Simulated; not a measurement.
# Lu2Sc2Ge6, PBE: a self-consistent calculation at fixed positions

Program: an electronic-structure code (development build), plane waves with its own PAW datasets. The cell is a known structure type with other elements put in, then strained and with its atoms displaced. It was generated, and needn't be a real material.

## Input

Lengths are in Å, energies in eV and positions fractional. Keys for the starting density, mixing and convergence are left out.

```yaml
crystal:
  lattice:
    - [3.078887, 5.331745, 0.002455]
    - [-3.083012, 5.334127, -0.00212]
    - [0.004249, 0.00018, 5.726533]
  atoms:
    - { symbol: Lu, position: [0.358795, 0.290215, 0.75705] }
    - { symbol: Lu, position: [0.674825, 0.659757, 0.262395] }
    - { symbol: Sc, position: [0.986392, 0.003711, 0.00604] }
    - { symbol: Sc, position: [0.999322, 0.004903, 0.507889] }
    - { symbol: Ge, position: [0.14743, 0.252284, 0.255915] }
    - { symbol: Ge, position: [0.791208, 0.420952, 0.783388] }
    - { symbol: Ge, position: [0.636118, 0.201187, 0.27195] }
    - { symbol: Ge, position: [0.791876, 0.820696, 0.767083] }
    - { symbol: Ge, position: [0.213293, 0.601319, 0.288136] }
    - { symbol: Ge, position: [0.384571, 0.833192, 0.761483] }
kpoints:
  mp_grid: { grid: [4, 4, 3], shift: [0.5, 0.5, 0.5] }
magnetization:
  spin_polarized: false
scf:
  occupations: { method: fermi_dirac }
  lower_state_search: "off"
hamiltonian:
  pseudopotentials: { kind: paw }
  xc: pbe
basis:
  ecutwfc: 420
```

## Result

- Free energy: -59508.8299 eV per cell, -5950.8830 eV per atom (its zero depends on the PAW datasets)
- Energy extrapolated to zero smearing: -59508.7595 eV per cell
- Valence electrons: 156
- k-points at the start of the run: 24
- Spin: not polarised

Electrons near each atom are the smooth valence density's integral over a sphere (radii in Å: Lu 1.40, Sc 1.40, Ge 1.40). The spheres may overlap, only waves up to 11 Å⁻¹ are summed, and the values aren't ionic charges.

| Atom | Electrons |
|---|---|
| Lu 1 | 22.83 |
| Lu 2 | 22.84 |
| Sc 3 | 10.18 |
| Sc 4 | 10.20 |
| Ge 5 | 13.16 |
| Ge 6 | 13.17 |
| Ge 7 | 13.24 |
| Ge 8 | 13.28 |
| Ge 9 | 13.21 |
| Ge 10 | 13.25 |

Long-wave Fourier components of the smooth valence density, as its integral over the cell times exp(-iG·r), in electrons:

| h k l | d, Å | Re | Im |
|---|---|---|---|
| 0 0 1 | 5.726 | -1.05 | 0.25 |
| 0 1 0 | 5.337 | -4.62 | -4.04 |
| 1 0 0 | 5.334 | -6.19 | 6.41 |
| 1 1 0 | 5.333 | -8.37 | -2.36 |
| 0 1 -1 | 3.907 | -4.79 | -13.0 |
| 1 0 1 | 3.906 | 8.35 | -4.74 |
| 1 1 1 | 3.903 | -7.12 | -9.27 |
| 1 1 -1 | 3.903 | 4.21 | 3.22 |
| 0 1 1 | 3.902 | 7.09 | 10.8 |
| 1 0 -1 | 3.900 | -7.23 | 11.2 |
| 1 -1 0 | 3.081 | 30.8 | -1.80 |
| 1 2 0 | 3.080 | 35.6 | 7.96 |
| 2 1 0 | 3.078 | 32.0 | -1.37 |
| 0 0 2 | 2.863 | -74.6 | 17.8 |

This state isn't known to be the ground state.
